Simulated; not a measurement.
# SiNb3SnTiPt, PBE: a self-consistent calculation at fixed positions

Program: an electronic-structure code (development build), plane waves with its own PAW datasets. The cell is a stack of two films. It was generated, and needn't be a real material.

## Input

Lengths are in Å, energies in eV and positions fractional. Keys for the starting density, mixing and convergence are left out.

```yaml
crystal:
  lattice:
    - [4.368463, 0.002271, 0.007042]
    - [-0.003212, -6.171154, -0.006087]
    - [0.009894, 0.006048, 6.112953]
  atoms:
    - { symbol: Si, position: [0.91933, 0.09011, 0.117707] }
    - { symbol: Nb, position: [0.425971, 0.339934, 0.351865] }
    - { symbol: Nb, position: [0.946265, 0.582767, 0.115149] }
    - { symbol: Nb, position: [0.413681, 0.833335, 0.355622] }
    - { symbol: Sn, position: [0.88411, 0.724698, 0.734701] }
    - { symbol: Ti, position: [0.890354, 0.229947, 0.73464] }
    - { symbol: Pt, position: [0.384634, 0.471603, 0.731436] }
kpoints:
  mp_grid: { grid: [4, 3, 3], shift: [0.0, 0.5, 0.0] }
magnetization:
  spin_polarized: false
scf:
  occupations: { method: fermi_dirac }
  lower_state_search: "off"
hamiltonian:
  pseudopotentials: { kind: paw }
  xc: pbe
basis:
  ecutwfc: 420
```

## Result

- Free energy: -35336.5493 eV per cell, -5048.0785 eV per atom (its zero depends on the PAW datasets)
- Energy extrapolated to zero smearing: -35336.4181 eV per cell
- Valence electrons: 87
- k-points at the start of the run: 19
- Spin: not polarised

Electrons near each atom are the smooth valence density's integral over a sphere (radii in Å: Si 1.40, Nb 1.40, Sn 1.40, Ti 1.40, Pt 1.40). The spheres may overlap, only waves up to 11 Å⁻¹ are summed, and the values aren't ionic charges.

| Atom | Electrons |
|---|---|
| Si 1 | 3.11 |
| Nb 2 | 11.21 |
| Nb 3 | 11.25 |
| Nb 4 | 10.99 |
| Sn 5 | 12.47 |
| Ti 6 | 10.75 |
| Pt 7 | 17.14 |

Long-wave Fourier components of the smooth valence density, as its integral over the cell times exp(-iG·r), in electrons:

| h k l | d, Å | Re | Im |
|---|---|---|---|
| 0 1 0 | 6.171 | -23.6 | 2.81 |
| 0 0 1 | 6.113 | -6.75 | 11.4 |
| 1 0 0 | 4.368 | -1.13 | -1.29 |
| 0 1 -1 | 4.347 | -6.37 | 12.2 |
| 0 1 1 | 4.339 | 0.70 | -7.26 |
| 1 -1 0 | 3.567 | 6.71 | 0.64 |
| 1 1 0 | 3.564 | 1.11 | 11.4 |
| 1 0 1 | 3.560 | 7.99 | 16.2 |
| 1 0 -1 | 3.549 | 21.9 | -2.01 |
| 1 -1 1 | 3.086 | -12.0 | 8.89 |
| 0 2 0 | 3.086 | -7.06 | 4.61 |
| 1 1 1 | 3.081 | -13.4 | 8.59 |
| 1 1 -1 | 3.077 | 2.47 | -8.88 |
| 1 -1 -1 | 3.076 | 3.80 | -16.3 |

This state isn't known to be the ground state.
